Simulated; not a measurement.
# Cd3Pr4, PBE: a self-consistent calculation at fixed positions

Program: an electronic-structure code (development build), plane waves with its own PAW datasets. The cell is a crystal's, with a point defect. It was generated, and needn't be a real material.

## Input

Lengths are in Å, energies in eV and positions fractional. Keys for the starting density, mixing and convergence are left out.

```yaml
crystal:
  lattice:
    - [3.817169, 3.794789, -3.872997]
    - [-3.766781, 3.760414, 3.888476]
    - [3.810112, 0.033201, 3.898269]
  atoms:
    - { symbol: Cd, position: [0.502683, 0.470543, 0.076215] }
    - { symbol: Cd, position: [0.738179, 0.270925, 0.511581] }
    - { symbol: Cd, position: [0.228798, 0.67778, 0.47154] }
    - { symbol: Pr, position: [0.309054, 0.272255, 0.502796] }
    - { symbol: Pr, position: [0.732753, 0.710932, 0.485846] }
    - { symbol: Pr, position: [0.561955, 0.025927, 0.968698] }
    - { symbol: Pr, position: [0.964649, 0.432554, 0.989651] }
kpoints:
  mp_grid: { grid: [3, 3, 4], shift: [0.0, 0.0, 0.5] }
magnetization:
  spin_polarized: false
scf:
  occupations: { method: fermi_dirac }
  lower_state_search: "off"
hamiltonian:
  pseudopotentials: { kind: paw }
  xc: pbe
basis:
  ecutwfc: 420
```

## Result

- Free energy: -52497.8352 eV per cell, -7499.6907 eV per atom (its zero depends on the PAW datasets)
- Energy extrapolated to zero smearing: -52496.8849 eV per cell
- Valence electrons: 112
- k-points at the start of the run: 18
- Spin: not polarised

Electrons near each atom are the smooth valence density's integral over a sphere (radii in Å: Cd 1.40, Pr 1.40). The spheres may overlap, only waves up to 11 Å⁻¹ are summed, and the values aren't ionic charges.

| Atom | Electrons |
|---|---|
| Cd 1 | 18.97 |
| Cd 2 | 19.01 |
| Cd 3 | 18.82 |
| Pr 4 | 10.54 |
| Pr 5 | 10.47 |
| Pr 6 | 10.46 |
| Pr 7 | 10.46 |

Long-wave Fourier components of the smooth valence density, as its integral over the cell times exp(-iG·r), in electrons:

| h k l | d, Å | Re | Im |
|---|---|---|---|
| 1 0 0 | 6.219 | -21.4 | 7.33 |
| 0 1 0 | 6.180 | -31.2 | -11.2 |
| 0 0 1 | 5.449 | -19.3 | -8.09 |
| 1 -1 0 | 5.424 | -16.5 | -1.06 |
| 0 1 1 | 4.135 | 2.39 | 4.23 |
| 1 0 -1 | 4.105 | -6.89 | -1.76 |
| 1 0 1 | 4.092 | -14.4 | 10.2 |
| 0 1 -1 | 4.041 | -4.96 | -14.8 |
| 1 -1 -1 | 3.889 | 14.9 | 9.48 |
| 1 -1 1 | 3.801 | 13.4 | -6.57 |
| 1 1 0 | 3.777 | 18.2 | 10.7 |
| 2 -1 0 | 3.270 | -11.8 | 0.63 |
| 1 -2 0 | 3.253 | -1.41 | -0.83 |
| 1 1 1 | 3.123 | -10.0 | -14.2 |

This state isn't known to be the ground state.
